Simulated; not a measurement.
# AgBi, a composed functional: a self-consistent calculation at fixed positions

Program: an electronic-structure code (development build), plane waves with its own PAW datasets. The cell is a known structure type with other elements put in, at an estimated volume, with no exact symmetry. It was generated, and needn't be a real material.

## Input

Lengths are in Å, energies in eV and positions fractional. Keys for the starting density, mixing and convergence are left out.

```yaml
crystal:
  lattice:
    - [-0.01385961, 3.00669502, 3.02383458]
    - [3.01596431, -0.0668824, 3.07685638]
    - [2.97324038, 3.0169929, -0.02415748]
  atoms:
    - { symbol: Ag, position: [0.941918, 0.948913, 0.03975] }
    - { symbol: Bi, position: [0.516278, 0.51408, 0.499673] }
kpoints:
  mp_grid: { grid: [3, 3, 3], shift: [0, 0, 0] }
magnetization:
  spin_polarized: false
scf:
  occupations: { method: fermi_dirac }
hamiltonian:
  pseudopotentials: { kind: paw }
  xc:
    exchange: hjs_pbesol
    correlation: pbesol
    exx: { coeff: 0.213, omega: 0.204 }
basis:
  ecutwfc: 420
```

## Result

The hybrid ran on the mesh above. Its free energy and density were then corrected to a 5×5×5 mesh, by adding the change that a PBEsol run showed between the two meshes.

- Free energy: -19819.0510 eV per cell, -9909.5255 eV per atom (its zero depends on the PAW datasets)
- Valence electrons: 34
- k-points at the start of the run: 14
- Spin: not polarised

Electrons near each atom are the smooth valence density's integral over a sphere (radii in Å: Ag 1.40, Bi 1.40). The spheres may overlap, only waves up to 11 Å⁻¹ are summed, and the values aren't ionic charges.

| Atom | Electrons |
|---|---|
| Ag 1 | 18.06 |
| Bi 2 | 12.76 |

Long-wave Fourier components of the smooth valence density, as its integral over the cell times exp(-iG·r), in electrons:

| h k l | d, Å | Re | Im |
|---|---|---|---|
| 0 1 0 | 3.568 | 4.14 | 5.27 |
| 0 0 1 | 3.501 | 4.39 | -3.47 |
| 1 0 0 | 3.487 | 3.95 | 5.91 |
| 1 1 1 | 3.465 | 3.67 | 7.57 |
| 1 1 0 | 3.062 | 17.7 | 6.65 |
| 1 0 1 | 3.044 | 20.6 | 0.68 |
| 0 1 1 | 3.001 | 20.4 | 0.23 |
| 0 1 -1 | 2.186 | 13.0 | 4.62 |
| 1 -1 0 | 2.157 | 14.2 | 0.33 |
| 1 2 1 | 2.153 | 11.5 | 4.98 |
| 1 0 -1 | 2.133 | 12.3 | 4.76 |
| 2 1 1 | 2.132 | 11.1 | 5.13 |
| 1 1 2 | 2.118 | 13.7 | 0.77 |
| 1 2 0 | 1.863 | 0.37 | 7.42 |

This state isn't known to be the ground state.
